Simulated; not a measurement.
# Hg2F4, PBE: a self-consistent calculation at fixed positions

Program: an electronic-structure code (development build), plane waves with its own PAW datasets. The cell is strained, with displaced atoms. It was generated, and needn't be a real material.

## Input

Lengths are in Å, energies in eV and positions fractional. Keys for the starting density, mixing and convergence are left out.

```yaml
crystal:
  lattice:
    - [-2.927943, 5.719019, 2.846712]
    - [2.886457, -0.01548, 2.836187]
    - [2.854958, 2.815008, 0.016019]
  atoms:
    - { symbol: Hg, position: [0.998701, 0.989221, 0.002241] }
    - { symbol: Hg, position: [0.495502, 0.500747, 0.009545] }
    - { symbol: F, position: [0.12296, 0.378751, 0.243873] }
    - { symbol: F, position: [0.624244, 0.877612, 0.241587] }
    - { symbol: F, position: [0.376977, 0.117853, 0.753859] }
    - { symbol: F, position: [0.873703, 0.614597, 0.767902] }
kpoints:
  mp_grid: { grid: [3, 5, 6], shift: [0.5, 0.5, 0.5] }
magnetization:
  spin_polarized: false
scf:
  occupations: { method: fermi_dirac }
  lower_state_search: "off"
hamiltonian:
  pseudopotentials: { kind: paw }
  xc: pbe
basis:
  ecutwfc: 420
```

## Result

- Free energy: -30857.5847 eV per cell, -5142.9308 eV per atom (its zero depends on the PAW datasets)
- Energy extrapolated to zero smearing: -30857.5844 eV per cell
- Valence electrons: 68
- k-points at the start of the run: 45
- Spin: not polarised

Electrons near each atom are the smooth valence density's integral over a sphere (radii in Å: Hg 1.40, F 0.96). The spheres may overlap, only waves up to 11 Å⁻¹ are summed, and the values aren't ionic charges.

| Atom | Electrons |
|---|---|
| Hg 1 | 18.20 |
| Hg 2 | 18.21 |
| F 3 | 6.62 |
| F 4 | 6.62 |
| F 5 | 6.62 |
| F 6 | 6.62 |

Long-wave Fourier components of the smooth valence density, as its integral over the cell times exp(-iG·r), in electrons:

| h k l | d, Å | Re | Im |
|---|---|---|---|
| 1 0 0 | 6.631 | -0.06 | -0.21 |
| 0 1 1 | 3.453 | -0.18 | 2.00 |
| 0 1 0 | 3.422 | -0.14 | 0.93 |
| 1 0 1 | 3.404 | 0.28 | 0.63 |
| 2 0 0 | 3.316 | 27.1 | 0.97 |
| 1 -1 0 | 3.307 | 25.8 | -0.34 |
| 1 1 1 | 3.284 | 26.1 | 0.34 |
| 0 0 1 | 3.259 | 27.8 | -1.00 |
| 1 -1 -1 | 2.881 | 2.65 | 0.63 |
| 2 0 1 | 2.841 | 2.65 | 0.09 |
| 1 1 0 | 2.831 | 2.55 | 0.74 |
| 2 -1 0 | 2.645 | 0.00 | -1.11 |
| 2 1 1 | 2.608 | -0.10 | 0.74 |
| 1 0 -1 | 2.604 | 0.32 | -0.24 |

This state isn't known to be the ground state.
